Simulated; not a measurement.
# C4Cr2, a composed functional: a self-consistent calculation at fixed positions

Program: an electronic-structure code (development build), plane waves with its own PAW datasets. The cell is a known structure type with other elements put in, at an estimated volume. It was generated, and needn't be a real material.

## Input

Lengths are in Å, energies in eV and positions fractional. Keys for the starting density, mixing and convergence are left out.

```yaml
crystal:
  lattice:
    - [2.53908891, 0.0, 0.0]
    - [1.26954396, -4.4765996, 0.0]
    - [0.0, 0.0, -3.98982503]
  atoms:
    - { symbol: C, position: [0.4299, 0.1402, 0.8833] }
    - { symbol: C, position: [0.5701, 0.8598, 0.3833] }
    - { symbol: C, position: [0.298, 0.404, 0.1997] }
    - { symbol: C, position: [0.702, 0.596, 0.6997] }
    - { symbol: Cr, position: [0.09314, 0.81372, 0.0], spin: 3.0 }
    - { symbol: Cr, position: [0.90686, 0.18628, 0.5], spin: -3.0 }
kpoints:
  mp_grid: { grid: [7, 4, 5], shift: [0, 0, 0] }
magnetization:
  spin_polarized: true
scf:
  occupations: { method: gaussian, width: 0.0718 }
hamiltonian:
  pseudopotentials: { kind: paw }
  xc:
    exchange: pbe
    correlation: pbe
    exx: { coeff: 0.14, omega: 0.284 }
basis:
  ecutwfc: 420
```

## Result

- Free energy: -7749.6714 eV per cell, -1291.6119 eV per atom (its zero depends on the PAW datasets)
- Energy extrapolated to zero smearing: -7749.6689 eV per cell
- Valence electrons: 44
- k-points at the start of the run: 71
- Spin: collinear
- Total spin moment of the cell: about 0.6 μB

Electrons near each atom are the smooth valence density's integral over a sphere (radii in Å: C 1.06, Cr 1.40). The spheres may overlap, only waves up to 11 Å⁻¹ are summed, and the values aren't ionic charges. The spin moments are the program's own, from other spheres that don't overlap.

| Atom | Electrons | Spin moment, μB |
|---|---|---|
| C 1 | 4.03 | -0.03 |
| C 2 | 4.03 | -0.02 |
| C 3 | 3.83 | -0.01 |
| C 4 | 3.83 | 0.01 |
| Cr 5 | 15.11 | 0.15 |
| Cr 6 | 15.11 | 0.32 |

Long-wave Fourier components of the smooth valence density, as its integral over the cell times exp(-iG·r), in electrons:

| h k l | d, Å | Re | Im |
|---|---|---|---|
| 0 1 0 | 4.477 | 7.72 | 0.00 |
| 0 1 1 | 2.978 | -0.01 | 13.9 |
| 0 1 -1 | 2.978 | 0.00 | 13.9 |
| 1 0 0 | 2.443 | 9.06 | 0.01 |
| 1 1 0 | 2.443 | 9.06 | -0.01 |
| 0 2 0 | 2.238 | -9.71 | 0.00 |
| 1 0 1 | 2.083 | -1.62 | -9.12 |
| 1 0 -1 | 2.083 | 1.61 | -9.12 |
| 1 1 1 | 2.083 | 1.61 | 9.12 |
| 1 1 -1 | 2.083 | -1.62 | 9.12 |
| 0 0 2 | 1.995 | 11.4 | 1.12 |
| 0 2 1 | 1.952 | 3.59 | 8.07 |
| 0 2 -1 | 1.952 | -3.59 | 8.07 |
| 1 -1 0 | 1.934 | -1.26 | 0.01 |

This state isn't known to be the ground state.
